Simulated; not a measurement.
# CaAuBi, LDA with spin-orbit coupling: a self-consistent calculation at fixed positions

Program: an electronic-structure code (development build), plane waves with its own PAW datasets. The cell matches entry 1510599 of the Crystallography Open Database, at 0.973 times its volume per atom.

## Input

Lengths are in Å, energies in eV and positions fractional. Keys for the starting density, mixing and convergence are left out.

```yaml
crystal:
  lattice:
    - [0.0, 3.393849, 3.393849]
    - [3.393849, 0.0, 3.393849]
    - [3.393849, 3.393849, 0.0]
  atoms:
    - { symbol: Ca, position: [0.0, 0.0, 0.0] }
    - { symbol: Au, position: [0.25, 0.25, 0.25] }
    - { symbol: Bi, position: [0.5, 0.5, 0.5] }
kpoints:
  mp_grid: { grid: [5, 5, 5], shift: [0.0, 0.0, 0.0] }
magnetization:
  noncollinear: true
  spin_orbit: true
scf:
  occupations: { method: fermi_dirac }
hamiltonian:
  pseudopotentials: { kind: paw_fr }
  xc: lda
basis:
  ecutwfc: 420
```

## Result

- Free energy: -26801.7055 eV per cell, -8933.9018 eV per atom (its zero depends on the PAW datasets)
- Energy extrapolated to zero smearing: -26801.6925 eV per cell
- Valence electrons: 44
- k-points at the start of the run: 10
- Spin: spinor wavefunctions, with every site's spin moment under 0.01 μB

Electrons near each atom are the smooth valence density's integral over a sphere (radii in Å: Ca 1.40, Au 1.40, Bi 1.40). The spheres may overlap, only waves up to 11 Å⁻¹ are summed, and the values aren't ionic charges.

| Atom | Electrons |
|---|---|
| Ca 1 | 8.53 |
| Au 2 | 17.95 |
| Bi 3 | 12.98 |

Long-wave Fourier components of the smooth valence density, as the integral over the cell of the density times exp(-iG·r), in electrons:

| h k l | d, Å | Re | Im |
|---|---|---|---|
| 0 0 1 | 3.919 | -3.28 | -14.2 |
| 0 1 0 | 3.919 | -3.28 | -14.2 |
| 1 0 0 | 3.919 | -3.28 | -14.2 |
| 1 1 1 | 3.919 | -3.28 | 14.2 |
| 0 1 1 | 3.394 | 2.20 | 0.00 |
| 1 0 1 | 3.394 | 2.20 | 0.00 |
| 1 1 0 | 3.394 | 2.20 | 0.00 |
| 0 1 -1 | 2.400 | 19.6 | 0.00 |
| 1 0 -1 | 2.400 | 19.6 | 0.00 |
| 1 1 2 | 2.400 | 19.6 | 0.00 |
| 1 2 1 | 2.400 | 19.6 | 0.00 |
| 1 -1 0 | 2.400 | 19.6 | 0.00 |
| 2 1 1 | 2.400 | 19.6 | 0.00 |
| 0 1 2 | 2.047 | -0.83 | 7.20 |

This state isn't known to be the ground state.
